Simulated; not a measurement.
# K4Ge2P4, PBE: a self-consistent calculation at fixed positions

Program: an electronic-structure code (development build), plane waves with its own PAW datasets. The cell is a known structure type with other elements put in, at an estimated volume. It was generated, and needn't be a real material.

## Input

Lengths are in Å, energies in eV and positions fractional. Keys for the starting density, mixing and convergence are left out.

```yaml
crystal:
  lattice:
    - [6.54765, 0.0, 0.0]
    - [3.273825, -6.948859, 0.0]
    - [0.0, 0.0, -5.747269]
  atoms:
    - { symbol: K, position: [0.78674, 0.42652, 0.75] }
    - { symbol: K, position: [0.21326, 0.57348, 0.25] }
    - { symbol: K, position: [0.41364, 0.17272, 0.75] }
    - { symbol: K, position: [0.58636, 0.82728, 0.25] }
    - { symbol: Ge, position: [0.0, 0.0, 0.0] }
    - { symbol: Ge, position: [0.0, 0.0, 0.5] }
    - { symbol: P, position: [0.27219, 0.79576, 0.75] }
    - { symbol: P, position: [0.72781, 0.20424, 0.25] }
    - { symbol: P, position: [0.06795, 0.20424, 0.25] }
    - { symbol: P, position: [0.93205, 0.79576, 0.75] }
kpoints:
  mp_grid: { grid: [3, 3, 3], shift: [0.0, 0.0, 0.5] }
magnetization:
  spin_polarized: false
scf:
  occupations: { method: fermi_dirac }
  lower_state_search: "off"
hamiltonian:
  pseudopotentials: { kind: paw }
  xc: pbe
basis:
  ecutwfc: 420
```

## Result

- Free energy: -17763.0108 eV per cell, -1776.3011 eV per atom (its zero depends on the PAW datasets)
- Energy extrapolated to zero smearing: -17762.9746 eV per cell
- Valence electrons: 84
- k-points at the start of the run: 8
- Spin: not polarised

Electrons near each atom are the smooth valence density's integral over a sphere (radii in Å: K 1.40, Ge 1.40, P 1.39). The spheres may overlap, only waves up to 11 Å⁻¹ are summed, and the values aren't ionic charges.

| Atom | Electrons |
|---|---|
| K 1 | 7.89 |
| K 2 | 7.89 |
| K 3 | 7.84 |
| K 4 | 7.84 |
| Ge 5 | 13.43 |
| Ge 6 | 13.43 |
| P 7 | 4.74 |
| P 8 | 4.74 |
| P 9 | 4.74 |
| P 10 | 4.74 |

Long-wave Fourier components of the smooth valence density, as its integral over the cell times exp(-iG·r), in electrons:

| h k l | d, Å | Re | Im |
|---|---|---|---|
| 0 1 0 | 6.949 | 23.8 | 0.00 |
| 1 0 0 | 5.923 | 21.9 | 0.00 |
| 1 1 0 | 5.923 | 21.9 | 0.00 |
| 0 1 1 | 4.429 | 5.25 | 0.00 |
| 0 1 -1 | 4.429 | -5.25 | 0.00 |
| 1 0 1 | 4.125 | -2.51 | 0.00 |
| 1 0 -1 | 4.125 | 2.51 | 0.00 |
| 1 1 1 | 4.125 | 2.51 | 0.00 |
| 1 1 -1 | 4.125 | -2.51 | 0.00 |
| 1 2 0 | 3.782 | 12.9 | 0.00 |
| 1 -1 0 | 3.782 | 12.9 | 0.00 |
| 0 2 0 | 3.474 | 13.5 | 0.00 |
| 2 1 0 | 3.274 | 36.7 | 0.00 |
| 1 2 1 | 3.159 | -22.1 | 0.00 |

This state isn't known to be the ground state.
